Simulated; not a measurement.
# Ag4S6Si2, PBE: a self-consistent calculation at fixed positions

Program: an electronic-structure code (development build), plane waves with its own PAW datasets. The cell is a known structure type with other elements put in, then strained and with its atoms displaced. It was generated, and needn't be a real material.

## Input

Lengths are in Å, energies in eV and positions fractional. Keys for the starting density, mixing and convergence are left out.

```yaml
crystal:
  lattice:
    - [5.91085, 3.605429, 0.107716]
    - [5.863007, -3.525739, 0.090318]
    - [-0.10655, -0.015592, -6.41694]
  atoms:
    - { symbol: Ag, position: [0.999814, 0.317793, 0.019185] }
    - { symbol: Ag, position: [0.993956, 0.701406, 0.529587] }
    - { symbol: Ag, position: [0.694914, 0.008866, 0.025118] }
    - { symbol: Ag, position: [0.303587, 0.998107, 0.525973] }
    - { symbol: S, position: [0.310516, 0.683709, 0.689971] }
    - { symbol: S, position: [0.681849, 0.319258, 0.183237] }
    - { symbol: S, position: [0.952231, 0.332486, 0.594178] }
    - { symbol: S, position: [0.050352, 0.663423, 0.094282] }
    - { symbol: S, position: [0.667142, 0.052859, 0.58859] }
    - { symbol: S, position: [0.337806, 0.950112, 0.106057] }
    - { symbol: Si, position: [0.409774, 0.596521, 0.038223] }
    - { symbol: Si, position: [0.596336, 0.41064, 0.542365] }
kpoints:
  mp_grid: { grid: [3, 3, 3], shift: [0.5, 0.5, 0.0] }
magnetization:
  spin_polarized: false
scf:
  occupations: { method: fermi_dirac }
  lower_state_search: "off"
hamiltonian:
  pseudopotentials: { kind: paw }
  xc: pbe
basis:
  ecutwfc: 420
```

## Result

- Free energy: -37047.4972 eV per cell, -3087.2914 eV per atom (its zero depends on the PAW datasets)
- Energy extrapolated to zero smearing: -37047.4930 eV per cell
- Valence electrons: 120
- k-points at the start of the run: 14
- Spin: not polarised

Electrons near each atom are the smooth valence density's integral over a sphere (radii in Å: Ag 1.40, S 1.32, Si 1.40). The spheres may overlap, only waves up to 11 Å⁻¹ are summed, and the values aren't ionic charges.

| Atom | Electrons |
|---|---|
| Ag 1 | 18.00 |
| Ag 2 | 18.06 |
| Ag 3 | 18.05 |
| Ag 4 | 18.03 |
| S 5 | 5.52 |
| S 6 | 5.53 |
| S 7 | 5.31 |
| S 8 | 5.28 |
| S 9 | 5.31 |
| S 10 | 5.30 |
| Si 11 | 3.47 |
| Si 12 | 3.40 |

Long-wave Fourier components of the smooth valence density, as the integral over the cell of the density times exp(-iG·r), in electrons:

| h k l | d, Å | Re | Im |
|---|---|---|---|
| 0 0 1 | 6.414 | 0.10 | 0.88 |
| 1 0 0 | 6.135 | 18.6 | 0.61 |
| 0 1 0 | 6.063 | 17.6 | -0.03 |
| 1 1 0 | 5.884 | -12.1 | 0.65 |
| 1 0 -1 | 4.481 | -5.50 | 19.7 |
| 0 1 -1 | 4.436 | 3.13 | -21.8 |
| 1 1 -1 | 4.410 | -0.71 | 0.79 |
| 1 0 1 | 4.387 | 5.20 | 22.3 |
| 0 1 1 | 4.377 | -7.43 | -22.4 |
| 1 1 1 | 4.266 | -0.64 | 0.82 |
| 1 -1 0 | 3.565 | -33.6 | -1.05 |
| 2 1 0 | 3.457 | -41.5 | 0.74 |
| 1 2 0 | 3.418 | -36.1 | 2.35 |
| 0 0 2 | 3.207 | 52.3 | -32.4 |

This state isn't known to be the ground state.
